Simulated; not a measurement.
# YAu2, PBE: a self-consistent calculation at fixed positions

Program: an electronic-structure code (development build), plane waves with its own PAW datasets. The cell is a known structure type with other elements put in, at an estimated volume. It was generated, and needn't be a real material.

## Input

Lengths are in Å, energies in eV and positions fractional. Keys for the starting density, mixing and convergence are left out.

```yaml
crystal:
  lattice:
    - [0.0, 3.693005, 0.0]
    - [3.693005, 0.0, 0.0]
    - [1.846502, 1.846502, -4.621312]
  atoms:
    - { symbol: "Y", position: [0.0, 0.0, 0.0] }
    - { symbol: Au, position: [0.326, 0.326, 0.348] }
    - { symbol: Au, position: [0.674, 0.674, 0.652] }
kpoints:
  mp_grid: { grid: [5, 5, 4], shift: [0.5, 0.5, 0.5] }
magnetization:
  spin_polarized: false
scf:
  occupations: { method: fermi_dirac }
  lower_state_search: "off"
hamiltonian:
  pseudopotentials: { kind: paw }
  xc: pbe
basis:
  ecutwfc: 420
```

## Result

- Free energy: -30149.8984 eV per cell, -10049.9661 eV per atom (its zero depends on the PAW datasets)
- Energy extrapolated to zero smearing: -30149.8729 eV per cell
- Valence electrons: 49
- k-points at the start of the run: 30
- Spin: not polarised

Electrons near each atom are the smooth valence density's integral over a sphere (radii in Å: Y 1.40, Au 1.40). The spheres may overlap, only waves up to 11 Å⁻¹ are summed, and the values aren't ionic charges.

| Atom | Electrons |
|---|---|
| Y 1 | 8.88 |
| Au 2 | 17.86 |
| Au 3 | 17.86 |

Long-wave Fourier components of the smooth valence density, as its integral over the cell times exp(-iG·r), in electrons:

| h k l | d, Å | Re | Im |
|---|---|---|---|
| 0 0 1 | 4.621 | -10.0 | 0.00 |
| 0 1 0 | 3.429 | -5.99 | 0.00 |
| 0 1 1 | 3.429 | -5.99 | 0.00 |
| 1 0 0 | 3.429 | -5.99 | 0.00 |
| 1 0 1 | 3.429 | -5.99 | 0.00 |
| 1 1 1 | 2.611 | 24.8 | 0.00 |
| 1 -1 0 | 2.611 | 24.8 | 0.00 |
| 0 1 2 | 2.366 | 21.6 | 0.00 |
| 0 1 -1 | 2.366 | 21.6 | 0.00 |
| 1 0 2 | 2.366 | 21.6 | 0.00 |
| 1 0 -1 | 2.366 | 21.6 | 0.00 |
| 0 0 2 | 2.311 | -2.29 | 0.00 |
| 1 1 0 | 2.273 | -6.23 | 0.00 |
| 1 1 2 | 2.273 | -6.22 | 0.00 |

This state isn't known to be the ground state.
